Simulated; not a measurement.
# Au8Zn4K2, r2SCAN: a self-consistent calculation at fixed positions

Program: an electronic-structure code (development build), plane waves with its own PAW datasets. The cell is a known structure type with other elements put in, at an estimated volume. It was generated, and needn't be a real material.

## Input

Lengths are in Å, energies in eV and positions fractional. Keys for the starting density, mixing and convergence are left out.

```yaml
crystal:
  lattice:
    - [-4.117574, 4.117574, 3.975484]
    - [4.117574, -4.117574, 3.975484]
    - [4.117574, 4.117574, -3.975484]
  atoms:
    - { symbol: Au, position: [0.98457, 0.48457, 0.79966] }
    - { symbol: Au, position: [0.48457, 0.68491, 0.5] }
    - { symbol: Au, position: [0.68491, 0.18491, 0.20034] }
    - { symbol: Au, position: [0.18491, 0.98457, 0.5] }
    - { symbol: Au, position: [0.51543, 0.31509, 0.5] }
    - { symbol: Au, position: [0.01543, 0.51543, 0.20034] }
    - { symbol: Au, position: [0.81509, 0.01543, 0.5] }
    - { symbol: Au, position: [0.31509, 0.81509, 0.79966] }
    - { symbol: Zn, position: [0.6466, 0.1466, 0.7932] }
    - { symbol: Zn, position: [0.1466, 0.3534, 0.5] }
    - { symbol: Zn, position: [0.3534, 0.8534, 0.2068] }
    - { symbol: Zn, position: [0.8534, 0.6466, 0.5] }
    - { symbol: K, position: [0.25, 0.25, 0.0] }
    - { symbol: K, position: [0.75, 0.75, 0.0] }
kpoints:
  mp_grid: { grid: [3, 3, 3], shift: [0.0, 0.0, 0.0] }
magnetization:
  spin_polarized: false
scf:
  occupations: { method: fermi_dirac, width: 0.0159 }
  lower_state_search: "off"
hamiltonian:
  pseudopotentials: { kind: paw }
  xc: r2scan
basis:
  ecutwfc: 500
```

## Result

- Free energy: -121698.5726 eV per cell, -8692.7552 eV per atom (its zero depends on the PAW datasets)
- Energy extrapolated to zero smearing: -121698.5697 eV per cell
- Valence electrons: 218
- k-points at the start of the run: 6
- Spin: not polarised

Electrons near each atom are the smooth valence density's integral over a sphere (radii in Å: Au 1.40, Zn 1.40, K 1.40). The spheres may overlap, only waves up to 11 Å⁻¹ are summed, and the values aren't ionic charges.

| Atom | Electrons |
|---|---|
| Au 1 | 18.02 |
| Au 2 | 18.02 |
| Au 3 | 18.02 |
| Au 4 | 18.02 |
| Au 5 | 18.02 |
| Au 6 | 18.02 |
| Au 7 | 18.02 |
| Au 8 | 18.02 |
| Zn 9 | 11.30 |
| Zn 10 | 11.30 |
| Zn 11 | 11.30 |
| Zn 12 | 11.30 |
| K 13 | 7.93 |
| K 14 | 7.93 |

Long-wave Fourier components of the smooth valence density, as its integral over the cell times exp(-iG·r), in electrons:

| h k l | d, Å | Re | Im |
|---|---|---|---|
| 0 0 1 | 5.823 | -46.8 | 0.00 |
| 1 -1 0 | 5.823 | -46.8 | 0.00 |
| 1 -1 -1 | 4.118 | -33.8 | 0.00 |
| 1 -1 1 | 4.118 | -33.8 | 0.00 |
| 1 1 -1 | 3.975 | -29.6 | 0.00 |
| 0 1 1 | 3.342 | -12.7 | 0.00 |
| 1 -2 0 | 3.342 | 12.7 | 0.00 |
| 2 -1 -1 | 3.342 | 12.7 | 0.00 |
| 0 1 -2 | 3.342 | 12.7 | 0.00 |
| 1 0 1 | 3.342 | 12.7 | 0.00 |
| 1 0 -2 | 3.342 | -12.7 | 0.00 |
| 1 -2 1 | 3.342 | -12.7 | 0.00 |
| 2 -1 0 | 3.342 | -12.7 | 0.00 |
| 0 2 -1 | 3.283 | -6.98 | 0.00 |

This state isn't known to be the ground state.
